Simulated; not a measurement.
# Cu4Li4O8, PBE +U: a self-consistent calculation at fixed positions

Program: an electronic-structure code (development build), plane waves with its own PAW datasets. The cell is a known structure type with other elements put in, at an estimated volume. It was generated, and needn't be a real material.

## Input

Lengths are in Å, energies in eV and positions fractional. Keys for the starting density, mixing and convergence are left out.

```yaml
crystal:
  lattice:
    - [5.06214459, 0.0, 0.0]
    - [0.0, 5.06214459, 0.0]
    - [0.0, 0.0, 6.16367533]
  atoms:
    - { symbol: Cu, position: [0.176, 0.176, 0.0], spin: 1.0 }
    - { symbol: Cu, position: [0.324, 0.676, 0.25], spin: -1.0 }
    - { symbol: Cu, position: [0.824, 0.824, 0.5], spin: 1.0 }
    - { symbol: Cu, position: [0.676, 0.324, 0.75], spin: -1.0 }
    - { symbol: Li, position: [0.811, 0.811, 0.0] }
    - { symbol: Li, position: [0.689, 0.311, 0.25] }
    - { symbol: Li, position: [0.189, 0.189, 0.5] }
    - { symbol: Li, position: [0.311, 0.689, 0.75] }
    - { symbol: O, position: [0.211, 0.835, 0.022] }
    - { symbol: O, position: [0.665, 0.711, 0.272] }
    - { symbol: O, position: [0.789, 0.165, 0.522] }
    - { symbol: O, position: [0.335, 0.289, 0.772] }
    - { symbol: O, position: [0.711, 0.665, 0.728] }
    - { symbol: O, position: [0.165, 0.789, 0.478] }
    - { symbol: O, position: [0.289, 0.335, 0.228] }
    - { symbol: O, position: [0.835, 0.211, 0.978] }
kpoints:
  mp_grid: { grid: [4, 4, 3], shift: [0.5, 0.5, 0.0] }
magnetization:
  spin_polarized: true
scf:
  occupations: { method: methfessel_paxton, width: 0.0111 }
hamiltonian:
  pseudopotentials: { kind: paw }
  xc: pbe
  hubbard:
    projectors: atomic
    sites: [{ species: Cu, l: d, u: 5.47, j: 0.81 }]
basis:
  ecutwfc: 420
```

## Result

- Free energy: -31845.2881 eV per cell, -1990.3305 eV per atom (its zero depends on the PAW datasets)
- Energy extrapolated to zero smearing: -31845.2881 eV per cell
- Valence electrons: 136
- k-points at the start of the run: 24 (the crystal's symmetry wasn't imposed)
- Spin: collinear
- Total spin moment of the cell: about 0.1 μB

Electrons near each atom are the smooth valence density's integral over a sphere (radii in Å: Cu 1.40, Li 1.40, O 0.95). The spheres may overlap, only waves up to 11 Å⁻¹ are summed, and the values aren't ionic charges. The spin moments are the program's own, from other spheres that don't overlap.

| Atom | Electrons | Spin moment, μB |
|---|---|---|
| Cu 1 | 21.00 | 0.01 |
| Cu 2 | 21.00 | 0.09 |
| Cu 3 | 21.00 | 0.01 |
| Cu 4 | 21.00 | -0.07 |
| Li 5 | 3.75 | 0.00 |
| Li 6 | 3.75 | 0.00 |
| Li 7 | 3.75 | 0.00 |
| Li 8 | 3.75 | 0.00 |
| O 9 | 5.78 | 0.03 |
| O 10 | 5.78 | 0.03 |
| O 11 | 5.78 | -0.02 |
| O 12 | 5.78 | -0.02 |
| O 13 | 5.78 | -0.02 |
| O 14 | 5.78 | 0.03 |
| O 15 | 5.78 | 0.03 |
| O 16 | 5.78 | -0.02 |

Long-wave Fourier components of the smooth valence density, as its integral over the cell times exp(-iG·r), in electrons:

| h k l | d, Å | Re | Im |
|---|---|---|---|
| 0 1 1 | 3.912 | 28.1 | -28.1 |
| 0 1 -1 | 3.912 | -28.1 | -28.1 |
| 1 0 1 | 3.912 | -28.1 | -28.1 |
| 1 0 -1 | 3.912 | 28.1 | -28.1 |
| 1 1 0 | 3.579 | 18.4 | 0.00 |
| 1 -1 0 | 3.579 | 18.4 | 0.00 |
| 1 1 1 | 3.095 | 0.00 | -24.1 |
| 1 1 -1 | 3.095 | 0.00 | -24.1 |
| 1 -1 1 | 3.095 | 24.1 | 0.00 |
| 1 -1 -1 | 3.095 | -24.1 | 0.00 |
| 0 1 2 | 2.632 | 38.7 | 0.00 |
| 0 1 -2 | 2.632 | 38.7 | 0.00 |
| 1 0 2 | 2.632 | 38.7 | 0.00 |
| 1 0 -2 | 2.632 | 38.7 | 0.00 |

This state isn't known to be the ground state.
